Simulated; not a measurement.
# Li2O, r2SCAN: a self-consistent calculation at fixed positions

Program: an electronic-structure code (development build), plane waves with its own PAW datasets. The cell matches entry 9009059 of the Crystallography Open Database, at 1.030 times its volume per atom.

## Input

Lengths are in Å, energies in eV and positions fractional. Keys for the starting density, mixing and convergence are left out.

```yaml
crystal:
  lattice:
    - [0.0, 2.33197649, 2.33197649]
    - [2.33197649, 0.0, 2.33197649]
    - [2.33197649, 2.33197649, 0.0]
  atoms:
    - { symbol: Li, position: [0.25, 0.25, 0.25] }
    - { symbol: Li, position: [0.75, 0.75, 0.75] }
    - { symbol: O, position: [0.0, 0.0, 0.0] }
kpoints:
  mp_grid: { grid: [7, 7, 7], shift: [0.0, 0.0, 0.0] }
magnetization:
  spin_polarized: false
scf:
  occupations: { method: fermi_dirac }
  lower_state_search: "off"
hamiltonian:
  pseudopotentials: { kind: paw }
  xc: r2scan
basis:
  ecutwfc: 500
```

## Result

- Free energy: -982.1752 eV per cell, -327.3917 eV per atom (its zero depends on the PAW datasets)
- Energy extrapolated to zero smearing: -982.1752 eV per cell
- Valence electrons: 12
- k-points at the start of the run: 20
- Spin: not polarised

Electrons near each atom are the smooth valence density's integral over a sphere (radii in Å: Li 1.40, O 0.95). The spheres may overlap, only waves up to 11 Å⁻¹ are summed, and the values aren't ionic charges.

| Atom | Electrons |
|---|---|
| Li 1 | 3.59 |
| Li 2 | 3.59 |
| O 3 | 5.73 |

Long-wave Fourier components of the smooth valence density, as its integral over the cell times exp(-iG·r), in electrons:

| h k l | d, Å | Re | Im |
|---|---|---|---|
| 0 0 1 | 2.693 | 4.29 | 0.00 |
| 0 1 0 | 2.693 | 4.29 | 0.00 |
| 1 0 0 | 2.693 | 4.29 | 0.00 |
| 1 1 1 | 2.693 | 4.29 | 0.00 |
| 0 1 1 | 2.332 | 0.39 | 0.00 |
| 1 0 1 | 2.332 | 0.39 | 0.00 |
| 1 1 0 | 2.332 | 0.39 | 0.00 |
| 0 1 -1 | 1.649 | 4.79 | 0.00 |
| 1 0 -1 | 1.649 | 4.79 | 0.00 |
| 1 1 2 | 1.649 | 4.79 | 0.00 |
| 1 2 1 | 1.649 | 4.79 | 0.00 |
| 1 -1 0 | 1.649 | 4.79 | 0.00 |
| 2 1 1 | 1.649 | 4.79 | 0.00 |
| 0 1 2 | 1.406 | 1.47 | 0.00 |

This state isn't known to be the ground state.
